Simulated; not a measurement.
# Pb2Au4, a composed functional: a self-consistent calculation at fixed positions

Program: an electronic-structure code (development build), plane waves with its own PAW datasets. The cell is strained, with displaced atoms. It was generated, and needn't be a real material.

## Input

Lengths are in Å, energies in eV and positions fractional. Keys for the starting density, mixing and convergence are left out.

```yaml
crystal:
  lattice:
    - [-0.096403, 3.898137, 3.788625]
    - [3.867065, -0.070354, 3.762576]
    - [3.857214, 3.862236, -0.060503]
  atoms:
    - { symbol: Pb, position: [0.018938, 0.966939, 0.997709] }
    - { symbol: Pb, position: [0.206441, 0.281926, 0.281543] }
    - { symbol: Au, position: [0.630176, 0.58192, 0.576439] }
    - { symbol: Au, position: [0.104473, 0.689029, 0.611852] }
    - { symbol: Au, position: [0.648447, 0.618223, 0.128732] }
    - { symbol: Au, position: [0.626484, 0.13295, 0.654214] }
kpoints:
  mp_grid: { grid: [2, 2, 2], shift: [0, 0, 0] }
magnetization:
  spin_polarized: false
scf:
  occupations: { method: cold, width: 0.1083 }
hamiltonian:
  pseudopotentials: { kind: paw }
  xc: { exchange: pbesol, correlation: pbesol, exx: { coeff: 0.399 } }
basis:
  ecutwfc: 420
```

## Result

The hybrid ran on the mesh above. Its free energy and density were then corrected to a 4×4×4 mesh, by adding the change that a PBEsol run showed between the two meshes.

- Free energy: -75924.3313 eV per cell, -12654.0552 eV per atom (its zero depends on the PAW datasets)
- Valence electrons: 104
- k-points at the start of the run: 8
- Spin: not polarised

Electrons near each atom are the smooth valence density's integral over a sphere (radii in Å: Pb 1.40, Au 1.40). The spheres may overlap, only waves up to 11 Å⁻¹ are summed, and the values aren't ionic charges.

| Atom | Electrons |
|---|---|
| Pb 1 | 12.01 |
| Pb 2 | 12.03 |
| Au 3 | 18.49 |
| Au 4 | 18.09 |
| Au 5 | 18.21 |
| Au 6 | 18.29 |

Long-wave Fourier components of the smooth valence density, as its integral over the cell times exp(-iG·r), in electrons:

| h k l | d, Å | Re | Im |
|---|---|---|---|
| 1 0 0 | 4.535 | -5.10 | 13.8 |
| 0 1 0 | 4.495 | -11.9 | 12.6 |
| 0 0 1 | 4.483 | -14.9 | 8.44 |
| 1 1 1 | 4.389 | -22.3 | 0.28 |
| 1 0 1 | 3.914 | 0.50 | -1.41 |
| 0 1 1 | 3.909 | 6.76 | 8.30 |
| 1 1 0 | 3.805 | 6.41 | 0.08 |
| 1 -1 0 | 2.804 | 13.5 | -10.5 |
| 1 0 -1 | 2.758 | 12.1 | 1.27 |
| 0 1 -1 | 2.741 | 12.2 | -6.28 |
| 1 1 2 | 2.729 | 15.8 | -13.4 |
| 2 1 1 | 2.716 | 13.9 | -9.32 |
| 1 2 1 | 2.696 | 14.5 | -11.6 |
| 1 -1 -1 | 2.382 | 8.18 | 22.7 |

This state isn't known to be the ground state.
